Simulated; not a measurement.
# Se4Sb4I4, r2SCAN: a self-consistent calculation at fixed positions

Program: an electronic-structure code (development build), plane waves with its own PAW datasets. The cell is a known structure type with other elements put in, at an estimated volume. It was generated, and needn't be a real material.

## Input

Lengths are in Å, energies in eV and positions fractional. Keys for the starting density, mixing and convergence are left out.

```yaml
crystal:
  lattice:
    - [8.682054, 0.0, 0.0]
    - [0.0, 10.322677, 0.0]
    - [0.0, 0.0, 4.177984]
  atoms:
    - { symbol: Se, position: [0.8404, 0.0498, 0.25] }
    - { symbol: Se, position: [0.1596, 0.9502, 0.75] }
    - { symbol: Se, position: [0.3404, 0.4502, 0.25] }
    - { symbol: Se, position: [0.6596, 0.5498, 0.75] }
    - { symbol: Sb, position: [0.1189, 0.1243, 0.25] }
    - { symbol: Sb, position: [0.8811, 0.8757, 0.75] }
    - { symbol: Sb, position: [0.6189, 0.3757, 0.25] }
    - { symbol: Sb, position: [0.3811, 0.6243, 0.75] }
    - { symbol: I, position: [0.508, 0.8276, 0.25] }
    - { symbol: I, position: [0.492, 0.1724, 0.75] }
    - { symbol: I, position: [0.008, 0.6724, 0.25] }
    - { symbol: I, position: [0.992, 0.3276, 0.75] }
kpoints:
  mp_grid: { grid: [2, 2, 4], shift: [0.5, 0.5, 0.0] }
magnetization:
  spin_polarized: false
scf:
  occupations: { method: fermi_dirac }
  lower_state_search: "off"
hamiltonian:
  pseudopotentials: { kind: paw }
  xc: r2scan
basis:
  ecutwfc: 500
```

## Result

- Free energy: -78025.1821 eV per cell, -6502.0985 eV per atom (its zero depends on the PAW datasets)
- Energy extrapolated to zero smearing: -78025.1820 eV per cell
- Valence electrons: 192
- k-points at the start of the run: 3
- Spin: not polarised

Electrons near each atom are the smooth valence density's integral over a sphere (radii in Å: Se 1.40, Sb 1.40, I 1.40). The spheres may overlap, only waves up to 11 Å⁻¹ are summed, and the values aren't ionic charges.

| Atom | Electrons |
|---|---|
| Se 1 | 15.05 |
| Se 2 | 15.05 |
| Se 3 | 15.05 |
| Se 4 | 15.05 |
| Sb 5 | 12.93 |
| Sb 6 | 12.93 |
| Sb 7 | 12.93 |
| Sb 8 | 12.93 |
| I 9 | 15.08 |
| I 10 | 15.08 |
| I 11 | 15.08 |
| I 12 | 15.08 |

Long-wave Fourier components of the smooth valence density, as its integral over the cell times exp(-iG·r), in electrons:

| h k l | d, Å | Re | Im |
|---|---|---|---|
| 1 1 0 | 6.644 | 28.8 | 0.00 |
| 1 -1 0 | 6.644 | 28.8 | 0.00 |
| 0 2 0 | 5.161 | 13.7 | 0.00 |
| 1 2 0 | 4.437 | -6.67 | 0.00 |
| 1 -2 0 | 4.437 | 6.67 | 0.00 |
| 2 0 0 | 4.341 | 32.9 | 0.00 |
| 2 1 0 | 4.002 | -11.4 | 0.00 |
| 2 -1 0 | 4.002 | 11.4 | 0.00 |
| 0 1 1 | 3.873 | -1.78 | 0.00 |
| 0 1 -1 | 3.873 | 1.78 | 0.00 |
| 1 1 1 | 3.537 | 20.3 | 0.00 |
| 1 1 -1 | 3.537 | -20.3 | 0.00 |
| 1 -1 1 | 3.537 | 20.3 | 0.00 |
| 1 -1 -1 | 3.537 | -20.3 | 0.00 |

This state isn't known to be the ground state.
